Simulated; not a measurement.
# Ti2O6La2, PBE +U: a self-consistent calculation at fixed positions

Program: an electronic-structure code (development build), plane waves with its own PAW datasets. The cell is a known structure type with other elements put in, at an estimated volume. It was generated, and needn't be a real material.

## Input

Lengths are in Å, energies in eV and positions fractional. Keys for the starting density, mixing and convergence are left out.

```yaml
crystal:
  lattice:
    - [4.06039305, 0.0, 0.0]
    - [0.0, 4.06039305, 0.0]
    - [0.0, 0.0, 8.1207861]
  symmetry: { detect: false, time_reversal: true }
  atoms:
    - { symbol: Ti, position: [0.0, 0.0, 0.0], spin: 1.0 }
    - { symbol: Ti, position: [0.0, 0.0, 0.5], spin: -1.0 }
    - { symbol: O, position: [0.5, 0.0, 0.0] }
    - { symbol: O, position: [0.5, 0.0, 0.5] }
    - { symbol: O, position: [0.0, 0.5, 0.0] }
    - { symbol: O, position: [0.0, 0.5, 0.5] }
    - { symbol: O, position: [0.0, 0.0, 0.25] }
    - { symbol: O, position: [0.0, 0.0, 0.75] }
    - { symbol: La, position: [0.5, 0.5, 0.25] }
    - { symbol: La, position: [0.5, 0.5, 0.75] }
kpoints:
  mp_grid: { grid: [5, 5, 3], shift: [0.0, 0.0, 0.0] }
magnetization:
  spin_polarized: true
scf:
  occupations: { method: fermi_dirac }
hamiltonian:
  pseudopotentials: { kind: paw }
  xc: pbe
  hubbard:
    projectors: all-electron-ortho-atomic
    sites: [{ species: Ti, l: d, u_eff: 5.46 }]
basis:
  ecutwfc: 420
```

## Result

- Free energy: -20912.6046 eV per cell, -2091.2605 eV per atom (its zero depends on the PAW datasets)
- Energy extrapolated to zero smearing: -20912.6026 eV per cell
- Valence electrons: 82
- k-points at the start of the run: 38
- Spin: collinear
- Total spin moment of the cell: about 0.0 μB

Electrons near each atom are the smooth valence density's integral over a sphere (radii in Å: Ti 1.40, O 0.95, La 1.40). The spheres may overlap, only waves up to 11 Å⁻¹ are summed, and the values aren't ionic charges. The spin moments are the program's own, from other spheres that don't overlap.

| Atom | Electrons | Spin moment, μB |
|---|---|---|
| Ti 1 | 11.55 | 0.69 |
| Ti 2 | 11.55 | -0.69 |
| O 3 | 5.71 | -0.01 |
| O 4 | 5.71 | 0.01 |
| O 5 | 5.71 | -0.01 |
| O 6 | 5.71 | 0.01 |
| O 7 | 5.70 | 0.00 |
| O 8 | 5.70 | 0.00 |
| La 9 | 8.02 | 0.00 |
| La 10 | 8.02 | 0.00 |

Long-wave Fourier components of the smooth valence density, as the integral over the cell of the density times exp(-iG·r), in electrons:

| h k l | d, Å | Re | Im |
|---|---|---|---|
| 0 0 2 | 4.060 | 16.0 | 0.00 |
| 0 1 0 | 4.060 | 16.1 | 0.00 |
| 1 0 0 | 4.060 | 16.1 | 0.00 |
| 0 1 2 | 2.871 | 12.4 | 0.00 |
| 0 1 -2 | 2.871 | 12.4 | 0.00 |
| 1 0 2 | 2.871 | 12.4 | 0.00 |
| 1 0 -2 | 2.871 | 12.4 | 0.00 |
| 1 1 0 | 2.871 | 12.5 | 0.00 |
| 1 -1 0 | 2.871 | 12.5 | 0.00 |
| 1 1 1 | 2.707 | -0.18 | 0.00 |
| 1 1 -1 | 2.707 | -0.18 | 0.00 |
| 1 -1 1 | 2.707 | 0.18 | 0.00 |
| 1 -1 -1 | 2.707 | 0.18 | 0.00 |
| 1 1 2 | 2.344 | -15.4 | 0.00 |

This state isn't known to be the ground state.
